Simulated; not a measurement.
# Pd2Mn, PBE +U: a self-consistent calculation at fixed positions

Program: an electronic-structure code (development build), plane waves with its own PAW datasets. The cell is a known structure type with other elements put in, at an estimated volume. It was generated, and needn't be a real material.

## Input

Lengths are in Å, energies in eV and positions fractional. Keys for the starting density, mixing and convergence are left out.

```yaml
crystal:
  lattice:
    - [0.0, 3.752001, 0.0]
    - [3.752001, 0.0, 0.0]
    - [1.876001, 1.876001, -4.368136]
  atoms:
    - { symbol: Pd, position: [0.75, 0.25, 0.5] }
    - { symbol: Pd, position: [0.25, 0.75, 0.5] }
    - { symbol: Mn, position: [0.0, 0.0, 0.0] }
kpoints:
  mp_grid: { grid: [5, 5, 4], shift: [0.0, 0.0, 0.5] }
magnetization:
  spin_polarized: false
scf:
  occupations: { method: cold, width: 0.252 }
  lower_state_search: "off"
hamiltonian:
  pseudopotentials: { kind: paw }
  xc: pbe
  hubbard:
    projectors: atomic
    sites: [{ species: Mn, l: d, u: 2.04, j: 0.55 }]
basis:
  ecutwfc: 420
```

## Result

- Free energy: -17839.3700 eV per cell, -5946.4567 eV per atom (its zero depends on the PAW datasets)
- Energy extrapolated to zero smearing: -17839.3665 eV per cell
- Valence electrons: 51
- k-points at the start of the run: 30
- Spin: not polarised

Electrons near each atom are the smooth valence density's integral over a sphere (radii in Å: Pd 1.40, Mn 1.40). The spheres may overlap, only waves up to 11 Å⁻¹ are summed, and the values aren't ionic charges.

| Atom | Electrons |
|---|---|
| Pd 1 | 17.19 |
| Pd 2 | 17.19 |
| Mn 3 | 13.88 |

Eigenvalues of the Hubbard occupation matrices (for one spin):

- Mn 3 3d: 0.26 0.54 0.56 0.74 0.93

Long-wave Fourier components of the smooth valence density, as the integral over the cell of the density times exp(-iG·r), in electrons:

| h k l | d, Å | Re | Im |
|---|---|---|---|
| 0 0 1 | 4.368 | -16.6 | 0.00 |
| 0 1 0 | 3.447 | 11.1 | 0.00 |
| 0 1 1 | 3.447 | 11.1 | 0.00 |
| 1 0 0 | 3.447 | 11.1 | 0.00 |
| 1 0 1 | 3.447 | 11.1 | 0.00 |
| 1 1 1 | 2.653 | -11.3 | 0.00 |
| 1 -1 0 | 2.653 | -11.3 | 0.00 |
| 0 1 -1 | 2.300 | 8.45 | 0.00 |
| 1 0 -1 | 2.300 | 8.45 | 0.00 |
| 0 1 2 | 2.300 | 8.45 | 0.00 |
| 1 0 2 | 2.300 | 8.45 | 0.00 |
| 1 1 0 | 2.268 | 26.0 | 0.00 |
| 1 1 2 | 2.268 | 26.0 | 0.00 |
| 1 -1 1 | 2.268 | 26.0 | 0.00 |

A later search on this cell and these settings reached a state 17 meV per atom lower, so the state above isn't the ground state. Spin polarisation was switched off, and a magnetic state may lie much lower.
